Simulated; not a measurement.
# SeTl2Cl6, PBE: a self-consistent calculation at fixed positions

Program: an electronic-structure code (development build), plane waves with its own PAW datasets. The cell is a known structure type with other elements put in, at an estimated volume. It was generated, and needn't be a real material.

## Input

Lengths are in Å, energies in eV and positions fractional. Keys for the starting density, mixing and convergence are left out.

```yaml
crystal:
  lattice:
    - [0.0, 5.062908, 5.062908]
    - [5.062908, 0.0, 5.062908]
    - [5.062908, 5.062908, 0.0]
  atoms:
    - { symbol: Se, position: [0.0, 0.0, 0.0] }
    - { symbol: Tl, position: [0.25, 0.25, 0.25] }
    - { symbol: Tl, position: [0.75, 0.75, 0.75] }
    - { symbol: Cl, position: [0.755, 0.245, 0.245] }
    - { symbol: Cl, position: [0.245, 0.755, 0.245] }
    - { symbol: Cl, position: [0.245, 0.755, 0.755] }
    - { symbol: Cl, position: [0.755, 0.245, 0.755] }
    - { symbol: Cl, position: [0.245, 0.245, 0.755] }
    - { symbol: Cl, position: [0.755, 0.755, 0.245] }
kpoints:
  mp_grid: { grid: [3, 3, 3], shift: [0.0, 0.0, 0.0] }
magnetization:
  spin_polarized: false
scf:
  occupations: { method: fermi_dirac }
  lower_state_search: "off"
hamiltonian:
  pseudopotentials: { kind: paw }
  xc: pbe
basis:
  ecutwfc: 420
```

## Result

- Free energy: -34840.4522 eV per cell, -3871.1614 eV per atom (its zero depends on the PAW datasets)
- Energy extrapolated to zero smearing: -34840.4522 eV per cell
- Valence electrons: 84
- k-points at the start of the run: 4
- Spin: not polarised

Electrons near each atom are the smooth valence density's integral over a sphere (radii in Å: Se 1.40, Tl 1.40, Cl 1.28). The spheres may overlap, only waves up to 11 Å⁻¹ are summed, and the values aren't ionic charges.

| Atom | Electrons |
|---|---|
| Se 1 | 14.65 |
| Tl 2 | 11.07 |
| Tl 3 | 11.07 |
| Cl 4 | 6.13 |
| Cl 5 | 6.13 |
| Cl 6 | 6.13 |
| Cl 7 | 6.13 |
| Cl 8 | 6.13 |
| Cl 9 | 6.13 |

Long-wave Fourier components of the smooth valence density, as its integral over the cell times exp(-iG·r), in electrons:

| h k l | d, Å | Re | Im |
|---|---|---|---|
| 0 0 1 | 5.846 | 15.1 | 0.00 |
| 0 1 0 | 5.846 | 15.1 | 0.00 |
| 1 0 0 | 5.846 | 15.1 | 0.00 |
| 1 1 1 | 5.846 | 15.1 | 0.00 |
| 0 1 1 | 5.063 | 4.42 | 0.00 |
| 1 0 1 | 5.063 | 4.42 | 0.00 |
| 1 1 0 | 5.063 | 4.42 | 0.00 |
| 1 2 1 | 3.580 | 19.2 | 0.00 |
| 2 1 1 | 3.580 | 19.2 | 0.00 |
| 0 1 -1 | 3.580 | 19.2 | 0.00 |
| 1 0 -1 | 3.580 | 19.2 | 0.00 |
| 1 1 2 | 3.580 | 19.2 | 0.00 |
| 1 -1 0 | 3.580 | 19.2 | 0.00 |
| 0 1 2 | 3.053 | 10.5 | 0.00 |

This state isn't known to be the ground state.
